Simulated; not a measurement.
# Ag2ErIn, PBE: a self-consistent calculation at fixed positions

Program: an electronic-structure code (development build), plane waves with its own PAW datasets. The cell is strained, with displaced atoms. It was generated, and needn't be a real material.

## Input

Lengths are in Å, energies in eV and positions fractional. Keys for the starting density, mixing and convergence are left out.

```yaml
crystal:
  lattice:
    - [0.093051, 3.56931, 3.559205]
    - [3.582587, 0.060805, 3.591451]
    - [3.5337, 3.55267, 0.109691]
  atoms:
    - { symbol: Ag, position: [0.239731, 0.285711, 0.242289] }
    - { symbol: Ag, position: [0.771966, 0.729554, 0.749629] }
    - { symbol: Er, position: [0.014107, 0.991303, 0.985674] }
    - { symbol: In, position: [0.5024, 0.465673, 0.539526] }
kpoints:
  mp_grid: { grid: [5, 5, 5], shift: [0.5, 0.0, 0.0] }
magnetization:
  spin_polarized: false
scf:
  occupations: { method: fermi_dirac }
  lower_state_search: "off"
hamiltonian:
  pseudopotentials: { kind: paw }
  xc: pbe
basis:
  ecutwfc: 420
```

## Result

- Free energy: -32866.2545 eV per cell, -8216.5636 eV per atom (its zero depends on the PAW datasets)
- Energy extrapolated to zero smearing: -32865.9498 eV per cell
- Valence electrons: 73
- k-points at the start of the run: 63
- Spin: not polarised

Electrons near each atom are the smooth valence density's integral over a sphere (radii in Å: Ag 1.40, Er 1.40, In 1.40). The spheres may overlap, only waves up to 11 Å⁻¹ are summed, and the values aren't ionic charges.

| Atom | Electrons |
|---|---|
| Ag 1 | 18.11 |
| Ag 2 | 18.09 |
| Er 3 | 20.01 |
| In 4 | 11.46 |

Long-wave Fourier components of the smooth valence density, as its integral over the cell times exp(-iG·r), in electrons:

| h k l | d, Å | Re | Im |
|---|---|---|---|
| 1 1 1 | 4.167 | 9.27 | 1.33 |
| 0 1 0 | 4.073 | 2.56 | -0.83 |
| 1 0 0 | 4.022 | 10.6 | -1.47 |
| 0 0 1 | 3.997 | 8.52 | 3.84 |
| 1 0 1 | 3.530 | -3.55 | -1.91 |
| 1 1 0 | 3.518 | -3.47 | 3.54 |
| 0 1 1 | 3.509 | -3.30 | 2.65 |
| 1 2 1 | 2.536 | 40.3 | 0.20 |
| 2 1 1 | 2.519 | 40.8 | -2.90 |
| 1 1 2 | 2.504 | 40.2 | -0.70 |
| 1 -1 0 | 2.474 | 39.1 | -2.98 |
| 0 1 -1 | 2.465 | 38.9 | 0.78 |
| 1 0 -1 | 2.436 | 39.1 | -2.12 |
| 2 2 1 | 2.160 | 3.70 | -0.22 |

This state isn't known to be the ground state.
